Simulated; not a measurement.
# Si4Ru4La2, HSE06: a self-consistent calculation at fixed positions

Program: an electronic-structure code (development build), plane waves with its own PAW datasets. The cell is a known structure type with other elements put in, then strained and with its atoms displaced. It was generated, and needn't be a real material.

## Input

Lengths are in Å, energies in eV and positions fractional. Keys for the starting density, mixing and convergence are left out.

```yaml
crystal:
  lattice:
    - [0.013285, 4.179487, -0.005679]
    - [4.242769, 0.013575, 0.001234]
    - [2.124963, 2.110941, -10.63591]
  atoms:
    - { symbol: Si, position: [0.632676, 0.355268, 0.284677] }
    - { symbol: Si, position: [0.379183, 0.655613, 0.72531] }
    - { symbol: Ru, position: [0.959189, 0.733185, 0.581745] }
    - { symbol: Ru, position: [0.045445, 0.285037, 0.429526] }
    - { symbol: Ru, position: [0.479846, 0.209579, 0.567572] }
    - { symbol: Ru, position: [0.538195, 0.797113, 0.433188] }
    - { symbol: La, position: [0.182627, 0.918102, 0.166165] }
    - { symbol: La, position: [0.820833, 0.075341, 0.830304] }
    - { symbol: Si, position: [0.703632, 0.465701, 0.065105] }
    - { symbol: Si, position: [0.276779, 0.542848, 0.930247] }
kpoints:
  mp_grid: { grid: [3, 3, 1], shift: [0, 0, 0] }
magnetization:
  spin_polarized: false
scf:
  occupations: { method: fermi_dirac }
hamiltonian:
  pseudopotentials: { kind: paw }
  xc: hse06
basis:
  ecutwfc: 420
```

## Result

The hybrid ran on the mesh above. Its free energy and density were then corrected to a 5×4×2 mesh, by adding the change that a PBE run showed between the two meshes.

- Free energy: -38580.0288 eV per cell, -3858.0029 eV per atom (its zero depends on the PAW datasets)
- Valence electrons: 102
- k-points at the start of the run: 5
- Spin: not polarised

Electrons near each atom are the smooth valence density's integral over a sphere (radii in Å: Si 1.40, Ru 1.40, La 1.40). The spheres may overlap, only waves up to 11 Å⁻¹ are summed, and the values aren't ionic charges.

| Atom | Electrons |
|---|---|
| Si 1 | 3.50 |
| Si 2 | 3.62 |
| Ru 3 | 15.16 |
| Ru 4 | 15.19 |
| Ru 5 | 15.24 |
| Ru 6 | 15.21 |
| La 7 | 8.19 |
| La 8 | 8.21 |
| Si 9 | 3.46 |
| Si 10 | 3.58 |

Long-wave Fourier components of the smooth valence density, as its integral over the cell times exp(-iG·r), in electrons:

| h k l | d, Å | Re | Im |
|---|---|---|---|
| 0 0 1 | 10.634 | -40.0 | 1.28 |
| 0 0 2 | 5.317 | 24.1 | -0.93 |
| 0 1 0 | 4.161 | 7.16 | 0.54 |
| 0 1 1 | 4.160 | -0.38 | 1.18 |
| 1 0 1 | 4.103 | -3.23 | -0.37 |
| 1 0 0 | 4.099 | 1.01 | 1.00 |
| 0 1 -1 | 3.642 | -0.37 | 0.08 |
| 0 1 2 | 3.640 | 3.32 | -2.04 |
| 1 0 2 | 3.605 | -7.50 | -0.46 |
| 1 0 -1 | 3.596 | 8.41 | -1.65 |
| 0 0 3 | 3.545 | -17.0 | -0.12 |
| 0 1 -2 | 3.005 | -7.12 | -0.45 |
| 0 1 3 | 3.003 | -9.21 | 2.03 |
| 1 1 1 | 2.987 | -1.12 | 0.07 |

This state isn't known to be the ground state.
